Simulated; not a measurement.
# BaPtGe3, PBE: a self-consistent calculation at fixed positions

Program: an electronic-structure code (development build), plane waves with its own PAW datasets. The cell is strained, with displaced atoms. It was generated, and needn't be a real material.

## Input

Lengths are in Å, energies in eV and positions fractional. Keys for the starting density, mixing and convergence are left out.

```yaml
crystal:
  lattice:
    - [0.010784, 4.961674, -0.022648]
    - [4.540414, 0.010784, 0.000525]
    - [2.27501, 2.511624, -5.153353]
  atoms:
    - { symbol: Ba, position: [0.024695, 0.995682, 0.996456] }
    - { symbol: Pt, position: [0.671088, 0.653388, 0.695691] }
    - { symbol: Ge, position: [0.374252, 0.401622, 0.219887] }
    - { symbol: Ge, position: [0.747279, 0.270534, 0.497711] }
    - { symbol: Ge, position: [0.262138, 0.749071, 0.488902] }
kpoints:
  mp_grid: { grid: [4, 4, 4], shift: [0.0, 0.0, 0.0] }
magnetization:
  spin_polarized: false
scf:
  occupations: { method: fermi_dirac }
  lower_state_search: "off"
hamiltonian:
  pseudopotentials: { kind: paw }
  xc: pbe
basis:
  ecutwfc: 420
```

## Result

- Free energy: -31360.5347 eV per cell, -6272.1069 eV per atom (its zero depends on the PAW datasets)
- Energy extrapolated to zero smearing: -31360.5052 eV per cell
- Valence electrons: 70
- k-points at the start of the run: 36
- Spin: not polarised

Electrons near each atom are the smooth valence density's integral over a sphere (radii in Å: Ba 1.40, Pt 1.40, Ge 1.40). The spheres may overlap, only waves up to 11 Å⁻¹ are summed, and the values aren't ionic charges.

| Atom | Electrons |
|---|---|
| Ba 1 | 7.36 |
| Pt 2 | 17.03 |
| Ge 3 | 12.86 |
| Ge 4 | 12.96 |
| Ge 5 | 12.86 |

Long-wave Fourier components of the smooth valence density, as its integral over the cell times exp(-iG·r), in electrons:

| h k l | d, Å | Re | Im |
|---|---|---|---|
| 0 0 1 | 5.142 | -20.2 | 1.45 |
| 1 0 1 | 4.485 | -12.9 | -4.91 |
| 1 0 0 | 4.452 | -10.2 | 3.43 |
| 0 1 0 | 4.154 | -13.1 | 5.00 |
| 0 1 1 | 4.153 | -8.61 | -3.14 |
| 1 1 1 | 3.357 | 5.71 | -0.66 |
| 1 -1 0 | 3.342 | 5.57 | -0.97 |
| 1 0 2 | 2.833 | 16.3 | 4.36 |
| 1 1 2 | 2.819 | 21.3 | 0.49 |
| 1 -1 1 | 2.811 | 22.3 | 2.10 |
| 1 0 -1 | 2.808 | 19.6 | -6.72 |
| 1 1 0 | 2.803 | 18.3 | -1.95 |
| 1 -1 -1 | 2.794 | 16.9 | -0.60 |
| 0 1 -1 | 2.736 | 16.9 | -5.82 |

This state isn't known to be the ground state.
